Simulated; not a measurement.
# GaNi2Hf, PBE: a self-consistent calculation at fixed positions

Program: an electronic-structure code (development build), plane waves with its own PAW datasets. The cell matches entry 1523077 of the Crystallography Open Database, at 1.022 times its volume per atom.

## Input

Lengths are in Å, energies in eV and positions fractional. Keys for the starting density, mixing and convergence are left out.

```yaml
crystal:
  lattice:
    - [0.0, 3.044693, 3.044693]
    - [3.044693, 0.0, 3.044693]
    - [3.044693, 3.044693, 0.0]
  atoms:
    - { symbol: Ga, position: [0.0, 0.0, 0.0] }
    - { symbol: Ni, position: [0.25, 0.25, 0.25] }
    - { symbol: Ni, position: [0.75, 0.75, 0.75] }
    - { symbol: Hf, position: [0.5, 0.5, 0.5] }
kpoints:
  mp_grid: { grid: [5, 5, 5], shift: [0.0, 0.0, 0.0] }
magnetization:
  spin_polarized: false
scf:
  occupations: { method: fermi_dirac }
  lower_state_search: "off"
hamiltonian:
  pseudopotentials: { kind: paw }
  xc: pbe
basis:
  ecutwfc: 420
```

## Result

- Free energy: -31186.0266 eV per cell, -7796.5066 eV per atom (its zero depends on the PAW datasets)
- Energy extrapolated to zero smearing: -31185.9760 eV per cell
- Valence electrons: 75
- k-points at the start of the run: 10
- Spin: not polarised

Electrons near each atom are the smooth valence density's integral over a sphere (radii in Å: Ga 1.40, Ni 1.38, Hf 1.40). The spheres may overlap, only waves up to 11 Å⁻¹ are summed, and the values aren't ionic charges.

| Atom | Electrons |
|---|---|
| Ga 1 | 12.30 |
| Ni 2 | 17.85 |
| Ni 3 | 17.85 |
| Hf 4 | 24.21 |

Long-wave Fourier components of the smooth valence density, as its integral over the cell times exp(-iG·r), in electrons:

| h k l | d, Å | Re | Im |
|---|---|---|---|
| 0 0 1 | 3.516 | -9.24 | 0.00 |
| 0 1 0 | 3.516 | -9.24 | 0.00 |
| 1 0 0 | 3.516 | -9.24 | 0.00 |
| 1 1 1 | 3.516 | -9.24 | 0.00 |
| 0 1 1 | 3.045 | -0.77 | 0.00 |
| 1 0 1 | 3.045 | -0.77 | 0.00 |
| 1 1 0 | 3.045 | -0.77 | 0.00 |
| 1 2 1 | 2.153 | 42.6 | 0.00 |
| 2 1 1 | 2.153 | 42.6 | 0.00 |
| 0 1 -1 | 2.153 | 42.6 | 0.00 |
| 1 0 -1 | 2.153 | 42.6 | 0.00 |
| 1 1 2 | 2.153 | 42.6 | 0.00 |
| 1 -1 0 | 2.153 | 42.6 | 0.00 |
| 0 1 2 | 1.836 | -4.44 | 0.00 |

This state isn't known to be the ground state.
